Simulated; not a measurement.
# SbYbPd, a composed functional: a self-consistent calculation at fixed positions

Program: an electronic-structure code (development build), plane waves with its own PAW datasets. The cell matches entry 7222617 of the Crystallography Open Database, at 1.047 times its volume per atom.

## Input

Lengths are in Å, energies in eV and positions fractional. Keys for the starting density, mixing and convergence are left out.

```yaml
crystal:
  lattice:
    - [0.0, 3.278152, 3.278152]
    - [3.278152, 0.0, 3.278152]
    - [3.278152, 3.278152, 0.0]
  atoms:
    - { symbol: Sb, position: [0.5, 0.5, 0.5] }
    - { symbol: Yb, position: [0.0, 0.0, 0.0] }
    - { symbol: Pd, position: [0.25, 0.25, 0.25] }
kpoints:
  mp_grid: { grid: [3, 3, 3], shift: [0, 0, 0] }
magnetization:
  spin_polarized: false
scf:
  occupations: { method: fermi_dirac }
hamiltonian:
  pseudopotentials: { kind: paw }
  xc: { preset: r2scan0, exx: 0.396 }
basis:
  ecutwfc: 500
```

## Result

The hybrid ran on the mesh above. Its free energy and density were then corrected to a 5×5×5 mesh, by adding the change that an r2SCAN run showed between the two meshes.

- Free energy: -27283.4011 eV per cell, -9094.4670 eV per atom (its zero depends on the PAW datasets)
- Valence electrons: 57
- k-points at the start of the run: 4
- Spin: not polarised

Electrons near each atom are the smooth valence density's integral over a sphere (radii in Å: Sb 1.40, Yb 1.40, Pd 1.40). The spheres may overlap, only waves up to 11 Å⁻¹ are summed, and the values aren't ionic charges.

| Atom | Electrons |
|---|---|
| Sb 1 | 13.14 |
| Yb 2 | 22.19 |
| Pd 3 | 17.51 |

Long-wave Fourier components of the smooth valence density, as its integral over the cell times exp(-iG·r), in electrons:

| h k l | d, Å | Re | Im |
|---|---|---|---|
| 1 1 1 | 3.785 | 8.08 | 13.7 |
| 0 0 1 | 3.785 | 8.08 | -13.7 |
| 0 1 0 | 3.785 | 8.08 | -13.7 |
| 1 0 0 | 3.785 | 8.08 | -13.7 |
| 0 1 1 | 3.278 | 14.4 | 0.00 |
| 1 0 1 | 3.278 | 14.4 | 0.00 |
| 1 1 0 | 3.278 | 14.4 | 0.00 |
| 1 1 2 | 2.318 | 29.8 | 0.00 |
| 1 2 1 | 2.318 | 29.8 | 0.00 |
| 1 -1 0 | 2.318 | 29.8 | 0.00 |
| 2 1 1 | 2.318 | 29.8 | 0.00 |
| 0 1 -1 | 2.318 | 29.8 | 0.00 |
| 1 0 -1 | 2.318 | 29.8 | 0.00 |
| 0 1 2 | 1.977 | 6.18 | 7.23 |

A later search on this cell and these settings reached a state 28 meV per atom lower, so the state above isn't the ground state.
